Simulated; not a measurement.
# Y2Cl2O4H4, revPBE: a self-consistent calculation at fixed positions

Program: an electronic-structure code (development build), plane waves with its own PAW datasets. The cell is a known structure type with other elements put in, then strained and with its atoms displaced. It was generated, and needn't be a real material.

## Input

Lengths are in Å, energies in eV and positions fractional. Keys for the starting density, mixing and convergence are left out.

```yaml
crystal:
  lattice:
    - [6.367254, 0.009026, 0.064224]
    - [0.00522, 3.585607, -0.070169]
    - [-1.828188, -0.126254, 6.255935]
  atoms:
    - { symbol: "Y", position: [0.289335, 0.271705, 0.118445] }
    - { symbol: "Y", position: [0.716237, 0.745756, 0.896322] }
    - { symbol: Cl, position: [0.23505, 0.734285, 0.428744] }
    - { symbol: Cl, position: [0.787185, 0.235021, 0.573433] }
    - { symbol: O, position: [0.114848, 0.752225, 0.909205] }
    - { symbol: O, position: [0.878461, 0.255843, 0.07654] }
    - { symbol: H, position: [0.12976, 0.7671, 0.764257] }
    - { symbol: H, position: [0.876605, 0.251211, 0.237412] }
    - { symbol: O, position: [0.555995, 0.75705, 0.155135] }
    - { symbol: O, position: [0.448644, 0.255571, 0.820832] }
    - { symbol: H, position: [0.663757, 0.731928, 0.301306] }
    - { symbol: H, position: [0.349548, 0.25685, 0.692468] }
kpoints:
  mp_grid: { grid: [3, 5, 3], shift: [0.0, 0.5, 0.5] }
magnetization:
  spin_polarized: false
scf:
  occupations: { method: fermi_dirac }
  lower_state_search: "off"
hamiltonian:
  pseudopotentials: { kind: paw }
  xc: revpbe
basis:
  ecutwfc: 420
```

## Result

- Free energy: -12224.1822 eV per cell, -1018.6819 eV per atom (its zero depends on the PAW datasets)
- Energy extrapolated to zero smearing: -12224.1822 eV per cell
- Valence electrons: 64
- k-points at the start of the run: 23
- Spin: not polarised

Electrons near each atom are the smooth valence density's integral over a sphere (radii in Å: Y 1.40, Cl 1.28, O 0.95, H 0.66). The spheres may overlap, only waves up to 11 Å⁻¹ are summed, and the values aren't ionic charges.

| Atom | Electrons |
|---|---|
| Y 1 | 8.80 |
| Y 2 | 8.94 |
| Cl 3 | 6.29 |
| Cl 4 | 6.27 |
| O 5 | 5.88 |
| O 6 | 5.85 |
| H 7 | 1.02 |
| H 8 | 0.86 |
| O 9 | 5.87 |
| O 10 | 5.95 |
| H 11 | 0.93 |
| H 12 | 1.25 |

Long-wave Fourier components of the smooth valence density, as its integral over the cell times exp(-iG·r), in electrons:

| h k l | d, Å | Re | Im |
|---|---|---|---|
| 0 0 1 | 6.270 | 17.8 | 0.38 |
| 1 0 0 | 6.130 | -4.14 | 0.30 |
| 1 0 -1 | 5.133 | 3.52 | 0.74 |
| 1 0 1 | 3.888 | -5.82 | 1.55 |
| 0 1 0 | 3.583 | -1.16 | 0.04 |
| 0 1 -1 | 3.165 | -0.39 | 0.17 |
| 1 0 -2 | 3.160 | 4.74 | 0.89 |
| 0 0 2 | 3.135 | 4.70 | -0.49 |
| 2 0 -1 | 3.105 | 1.39 | -2.11 |
| 1 -1 0 | 3.104 | 0.35 | 1.30 |
| 1 1 0 | 3.083 | 0.09 | 1.08 |
| 2 0 0 | 3.065 | -8.88 | 1.15 |
| 0 1 1 | 3.060 | -0.90 | 1.40 |
| 1 1 -1 | 2.974 | -0.25 | -1.20 |

This state isn't known to be the ground state.
